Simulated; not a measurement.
# B2As2Ni2Ga, a composed functional: a self-consistent calculation at fixed positions

Program: an electronic-structure code (development build), plane waves with its own PAW datasets. The cell is a crystal's, with a point defect. It was generated, and needn't be a real material.

## Input

Lengths are in Å, energies in eV and positions fractional. Keys for the starting density, mixing and convergence are left out.

```yaml
crystal:
  lattice:
    - [3.268993, -0.036763, 0.050175]
    - [-0.036763, 3.257369, 0.01403]
    - [0.112668, 0.031503, 7.36854]
  atoms:
    - { symbol: B, position: [0.964951, 0.01509, 0.998382] }
    - { symbol: B, position: [0.423621, 0.48825, 0.999694] }
    - { symbol: As, position: [0.479239, 0.022928, 0.590653] }
    - { symbol: As, position: [0.965386, 0.519814, 0.396719] }
    - { symbol: Ni, position: [0.521678, 0.981008, 0.251628] }
    - { symbol: Ni, position: [0.989548, 0.470599, 0.762549] }
    - { symbol: Ga, position: [0.985997, 0.48193, 0.12388] }
kpoints:
  mp_grid: { grid: [6, 6, 3], shift: [0.5, 0.5, 0.5] }
magnetization:
  spin_polarized: false
scf:
  occupations: { method: fermi_dirac }
  lower_state_search: "off"
hamiltonian:
  pseudopotentials: { kind: paw }
  xc: { exchange: r2scan, correlation: pbesol }
basis:
  ecutwfc: 500
```

## Result

- Free energy: -25539.9176 eV per cell, -3648.5597 eV per atom (its zero depends on the PAW datasets)
- Energy extrapolated to zero smearing: -25539.8834 eV per cell
- Valence electrons: 85
- k-points at the start of the run: 54
- Spin: not polarised

Electrons near each atom are the smooth valence density's integral over a sphere (radii in Å: B 1.15, As 1.40, Ni 1.38, Ga 1.40). The spheres may overlap, only waves up to 11 Å⁻¹ are summed, and the values aren't ionic charges.

| Atom | Electrons |
|---|---|
| B 1 | 3.10 |
| B 2 | 3.18 |
| As 3 | 14.19 |
| As 4 | 14.79 |
| Ni 5 | 18.15 |
| Ni 6 | 17.66 |
| Ga 7 | 14.36 |

Long-wave Fourier components of the smooth valence density, as its integral over the cell times exp(-iG·r), in electrons:

| h k l | d, Å | Re | Im |
|---|---|---|---|
| 0 0 1 | 7.366 | -7.67 | -9.38 |
| 0 0 2 | 3.683 | -18.1 | -6.70 |
| 1 0 0 | 3.267 | 9.58 | 4.22 |
| 0 1 0 | 3.257 | -9.36 | -2.47 |
| 1 0 1 | 3.021 | 12.0 | 9.05 |
| 0 1 1 | 2.989 | -3.10 | -10.1 |
| 0 1 -1 | 2.969 | -13.0 | 8.14 |
| 1 0 -1 | 2.953 | 4.74 | -9.75 |
| 1 0 2 | 2.482 | -3.31 | 6.95 |
| 0 0 3 | 2.455 | -1.86 | -5.00 |
| 0 1 2 | 2.451 | -1.95 | -9.29 |
| 0 1 -2 | 2.429 | 3.54 | 9.92 |
| 1 0 -2 | 2.408 | 1.29 | -12.1 |
| 1 -1 0 | 2.333 | -45.3 | 0.32 |

This state isn't known to be the ground state.
